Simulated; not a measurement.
# SnHgK2Se4, Hartree-Fock: a self-consistent calculation at fixed positions

Program: an electronic-structure code (development build), plane waves with its own PAW datasets. The cell matches entry 1535475 of the Crystallography Open Database, at 1.000 times its volume per atom.

## Input

Lengths are in Å, energies in eV and positions fractional. Keys for the starting density, mixing and convergence are left out.

```yaml
crystal:
  lattice:
    - [-4.034752, 4.034752, 3.475455]
    - [4.034752, -4.034752, 3.475455]
    - [4.034752, 4.034752, -3.475455]
  atoms:
    - { symbol: Sn, position: [0.5, 0.5, 0.0] }
    - { symbol: Hg, position: [0.0, 0.0, 0.0] }
    - { symbol: K, position: [0.5, 0.0, 0.5] }
    - { symbol: K, position: [0.0, 0.5, 0.5] }
    - { symbol: Se, position: [0.5641, 0.5641, 0.6556] }
    - { symbol: Se, position: [0.4359, 0.0915, 0.0] }
    - { symbol: Se, position: [0.9085, 0.9085, 0.3444] }
    - { symbol: Se, position: [0.0915, 0.4359, 0.0] }
kpoints:
  mp_grid: { grid: [2, 2, 2], shift: [0, 0, 0] }
magnetization:
  spin_polarized: false
scf:
  occupations: { method: fermi_dirac }
hamiltonian:
  pseudopotentials: { kind: paw }
  xc: hf
total_charge: -2
basis:
  ecutwfc: 420
```

## Result

The hybrid ran on the mesh above. Its free energy and density were then corrected to a 4×4×3 mesh, by adding the change that a PBE run showed between the two meshes.

- Free energy: -44394.9441 eV per cell, -5549.3680 eV per atom (its zero depends on the PAW datasets)
- Valence electrons: 118
- k-points at the start of the run: 4
- Spin: not polarised

Electrons near each atom are the smooth valence density's integral over a sphere (radii in Å: Sn 1.40, Hg 1.40, K 1.40, Se 1.40). The spheres may overlap, only waves up to 11 Å⁻¹ are summed, and the values aren't ionic charges.

| Atom | Electrons |
|---|---|
| Sn 1 | 12.46 |
| Hg 2 | 18.60 |
| K 3 | 7.84 |
| K 4 | 7.84 |
| Se 5 | 15.26 |
| Se 6 | 15.26 |
| Se 7 | 15.26 |
| Se 8 | 15.26 |

Long-wave Fourier components of the smooth valence density, as its integral over the cell times exp(-iG·r), in electrons:

| h k l | d, Å | Re | Im |
|---|---|---|---|
| 0 0 1 | 5.706 | 27.0 | 0.00 |
| 1 -1 0 | 5.706 | 27.0 | 0.00 |
| 0 1 0 | 5.266 | 3.26 | 0.00 |
| 0 1 -1 | 5.266 | 3.26 | 0.00 |
| 1 0 0 | 5.266 | 3.26 | 0.00 |
| 1 0 -1 | 5.266 | 3.26 | 0.00 |
| 1 -1 1 | 4.035 | 8.53 | 0.00 |
| 1 -1 -1 | 4.035 | 8.53 | 0.00 |
| 1 1 -1 | 3.475 | -13.1 | 0.00 |
| 1 -2 0 | 3.203 | 5.64 | -33.4 |
| 2 -1 -1 | 3.203 | 5.64 | 33.4 |
| 0 1 1 | 3.203 | 5.64 | -33.4 |
| 0 1 -2 | 3.203 | 5.64 | -33.4 |
| 1 0 1 | 3.203 | 5.64 | -33.4 |

This state isn't known to be the ground state.
